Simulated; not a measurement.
# Ba2CoLuO2, PBEsol +U: a self-consistent calculation at fixed positions

Program: an electronic-structure code (development build), plane waves with its own PAW datasets. The cell is a known structure type with other elements put in, at an estimated volume. It was generated, and needn't be a real material.

## Input

Lengths are in Å, energies in eV and positions fractional. Keys for the starting density, mixing and convergence are left out.

```yaml
crystal:
  lattice:
    - [4.206598, 0.0, 0.0]
    - [-2.103299, 3.643026, 0.0]
    - [-2.103299, 1.214342, 9.635241]
  symmetry: { detect: false, time_reversal: true }
  atoms:
    - { symbol: Ba, position: [0.7475, 0.2525, 0.2425] }
    - { symbol: Ba, position: [0.2525, 0.7475, 0.7575] }
    - { symbol: Co, position: [0.5, 0.5, 0.5], spin: 3.0 }
    - { symbol: Lu, position: [0.0, 0.0, 0.0] }
    - { symbol: O, position: [0.439, 0.561, 0.317] }
    - { symbol: O, position: [0.561, 0.439, 0.683] }
kpoints:
  mp_grid: { grid: [5, 5, 2], shift: [0.0, 0.0, 0.5] }
magnetization:
  spin_polarized: true
scf:
  occupations: { method: fermi_dirac, width: 0.0157 }
  lower_state_search: "off"
hamiltonian:
  pseudopotentials: { kind: paw }
  xc: pbesol
  hubbard:
    projectors: atomic
    sites: [{ l: d, u_eff: 3.83, site: 2 }]
    double_counting: amf
basis:
  ecutwfc: 420
```

## Result

- Free energy: -32552.5772 eV per cell, -5425.4295 eV per atom (its zero depends on the PAW datasets)
- Energy extrapolated to zero smearing: -32552.5763 eV per cell
- Valence electrons: 74
- k-points at the start of the run: 25
- Spin: collinear
- Total spin moment of the cell: about 0.1 μB

Electrons near each atom are the smooth valence density's integral over a sphere (radii in Å: Ba 1.40, Co 1.39, Lu 1.40, O 0.95). The spheres may overlap, only waves up to 11 Å⁻¹ are summed, and the values aren't ionic charges. The spin moments are the program's own, from other spheres that don't overlap.

| Atom | Electrons | Spin moment, μB |
|---|---|---|
| Ba 1 | 7.46 | -0.04 |
| Ba 2 | 7.46 | -0.04 |
| Co 3 | 17.22 | 1.56 |
| Lu 4 | 22.85 | -0.67 |
| O 5 | 5.68 | 0.02 |
| O 6 | 5.68 | 0.02 |

Eigenvalues of the Hubbard occupation matrices (spin up; spin down):

- Co 3 3d: 0.80 0.98 0.98 0.99 0.99; 0.12 0.12 0.81 0.98 0.98

Long-wave Fourier components of the smooth valence density, as its integral over the cell times exp(-iG·r), in electrons:

| h k l | d, Å | Re | Im |
|---|---|---|---|
| 0 0 1 | 9.635 | 3.45 | 0.00 |
| 0 0 2 | 4.818 | 16.2 | 0.00 |
| 0 1 0 | 3.614 | -4.24 | 0.00 |
| 1 0 0 | 3.614 | -4.24 | 0.00 |
| 1 -1 -1 | 3.614 | -4.23 | 0.00 |
| 0 1 1 | 3.533 | 30.2 | 0.00 |
| 1 0 -1 | 3.533 | 30.2 | 0.00 |
| 1 -1 0 | 3.533 | 30.2 | 0.00 |
| 0 1 -1 | 3.253 | 39.0 | 0.00 |
| 1 0 1 | 3.253 | 39.0 | 0.00 |
| 1 -1 -2 | 3.253 | 39.0 | 0.00 |
| 0 0 3 | 3.212 | 12.8 | 0.00 |
| 0 1 2 | 3.082 | 7.33 | 0.00 |
| 1 0 -2 | 3.082 | 7.33 | 0.00 |

This state isn't known to be the ground state.
